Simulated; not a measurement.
# PbO3Ti, a composed functional: a self-consistent calculation at fixed positions

Program: an electronic-structure code (development build), plane waves with its own PAW datasets. The cell is a known structure type with other elements put in, at an estimated volume. It was generated, and needn't be a real material.

## Input

Lengths are in Å, energies in eV and positions fractional. Keys for the starting density, mixing and convergence are left out.

```yaml
crystal:
  lattice:
    - [2.947895, 2.951399, 0.0]
    - [2.947895, -2.951399, 0.0]
    - [0.0, 0.0, -4.138064]
  atoms:
    - { symbol: Pb, position: [0.0, 0.0, 0.0], spin: 0.0 }
    - { symbol: O, position: [0.482, 0.038, 0.5], spin: 0.0 }
    - { symbol: O, position: [0.962, 0.518, 0.5], spin: 0.0 }
    - { symbol: O, position: [0.48, 0.52, 0.0], spin: 0.0 }
    - { symbol: Ti, position: [0.469, 0.531, 0.5], spin: 1.0 }
kpoints:
  mp_grid: { grid: [3, 3, 3], shift: [0, 0, 0] }
magnetization:
  spin_polarized: true
scf:
  occupations: { method: fermi_dirac }
hamiltonian:
  pseudopotentials: { kind: paw }
  xc:
    exchange: pbe
    correlation: pbe
    exx: { coeff: 0.153, omega: 0.129 }
basis:
  ecutwfc: 420
```

## Result

The hybrid ran on the mesh above. Its free energy and density were then corrected to a 4×4×4 mesh, by adding the change that a PBE run showed between the two meshes.

- Free energy: -16112.8497 eV per cell, -3222.5699 eV per atom (its zero depends on the PAW datasets)
- Valence electrons: 44
- k-points at the start of the run: 8
- Spin: collinear, with every site's spin moment under 0.01 μB

Electrons near each atom are the smooth valence density's integral over a sphere (radii in Å: Pb 1.40, O 0.95, Ti 1.40). The spheres may overlap, only waves up to 11 Å⁻¹ are summed, and the values aren't ionic charges.

| Atom | Electrons |
|---|---|
| Pb 1 | 11.66 |
| O 2 | 5.61 |
| O 3 | 5.61 |
| O 4 | 5.62 |
| Ti 5 | 11.04 |

Long-wave Fourier components of the smooth valence density, as the integral over the cell of the density times exp(-iG·r), in electrons:

| h k l | d, Å | Re | Im |
|---|---|---|---|
| 0 1 0 | 4.171 | -4.25 | 1.68 |
| 1 0 0 | 4.171 | -4.25 | -1.68 |
| 0 0 1 | 4.138 | -4.33 | 0.00 |
| 1 -1 0 | 2.951 | 9.67 | 0.67 |
| 1 1 0 | 2.948 | 9.84 | 0.00 |
| 0 1 1 | 2.938 | 9.74 | -0.23 |
| 0 1 -1 | 2.938 | 9.74 | -0.23 |
| 1 0 1 | 2.938 | 9.74 | 0.23 |
| 1 0 -1 | 2.938 | 9.74 | 0.23 |
| 1 -1 1 | 2.403 | 11.1 | 1.33 |
| 1 -1 -1 | 2.403 | 11.1 | 1.33 |
| 1 1 1 | 2.401 | 11.1 | 0.00 |
| 1 1 -1 | 2.401 | 11.1 | 0.00 |
| 0 2 0 | 2.086 | 18.3 | -4.87 |

This state isn't known to be the ground state. A hybrid can settle in a wrong state on a partly filled d or f shell, so these values are doubtful.
